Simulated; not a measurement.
# Si2Ge2Li2, LDA with spin-orbit coupling: a self-consistent calculation at fixed positions

Program: an electronic-structure code (development build), plane waves with its own PAW datasets. The cell is a known structure type with other elements put in, then strained and with its atoms displaced. It was generated, and needn't be a real material.

## Input

Lengths are in Å, energies in eV and positions fractional. Keys for the starting density, mixing and convergence are left out.

```yaml
crystal:
  lattice:
    - [4.0419, 0.076853, 0.013416]
    - [-1.954393, 3.589531, -0.022764]
    - [0.021797, -0.030121, 6.76553]
  atoms:
    - { symbol: Si, position: [0.30547, 0.652922, 0.063083] }
    - { symbol: Si, position: [0.647984, 0.297772, 0.542002] }
    - { symbol: Ge, position: [0.343936, 0.694901, 0.416487] }
    - { symbol: Ge, position: [0.60312, 0.338386, 0.972652] }
    - { symbol: Li, position: [0.002941, 0.969643, 0.239326] }
    - { symbol: Li, position: [0.020754, 0.074527, 0.762973] }
kpoints:
  mp_grid: { grid: [5, 5, 3], shift: [0.5, 0.5, 0.0] }
magnetization:
  noncollinear: true
  spin_orbit: true
scf:
  occupations: { method: fermi_dirac }
hamiltonian:
  pseudopotentials: { kind: paw_fr }
  xc: lda
basis:
  ecutwfc: 420
```

## Result

- Free energy: -10051.6483 eV per cell, -1675.2747 eV per atom (its zero depends on the PAW datasets)
- Energy extrapolated to zero smearing: -10051.6069 eV per cell
- Valence electrons: 42
- k-points at the start of the run: 38
- Spin: spinor wavefunctions, with every site's spin moment under 0.01 μB

Electrons near each atom are the smooth valence density's integral over a sphere (radii in Å: Si 1.40, Ge 1.40, Li 1.40). The spheres may overlap, only waves up to 11 Å⁻¹ are summed, and the values aren't ionic charges.

| Atom | Electrons |
|---|---|
| Si 1 | 3.59 |
| Si 2 | 3.23 |
| Ge 3 | 13.18 |
| Ge 4 | 13.16 |
| Li 5 | 2.97 |
| Li 6 | 2.74 |

Long-wave Fourier components of the smooth valence density, as its integral over the cell times exp(-iG·r), in electrons:

| h k l | d, Å | Re | Im |
|---|---|---|---|
| 0 0 1 | 6.765 | 1.81 | -4.65 |
| 0 1 0 | 3.626 | -6.88 | 0.20 |
| 1 0 0 | 3.587 | -11.9 | -2.97 |
| 1 -1 0 | 3.474 | -5.17 | -1.74 |
| 0 0 2 | 3.383 | 13.2 | 10.7 |
| 0 1 -1 | 3.208 | -10.5 | -15.3 |
| 0 1 1 | 3.184 | 5.86 | -13.7 |
| 1 0 1 | 3.171 | -8.15 | 12.4 |
| 1 0 -1 | 3.167 | 3.24 | 9.73 |
| 1 -1 1 | 3.103 | 9.77 | -12.0 |
| 1 -1 -1 | 3.078 | -0.76 | -17.5 |
| 0 1 -2 | 2.485 | -4.76 | 1.20 |
| 1 0 2 | 2.463 | -8.06 | -4.54 |
| 0 1 2 | 2.462 | -13.3 | -6.24 |

This state isn't known to be the ground state.
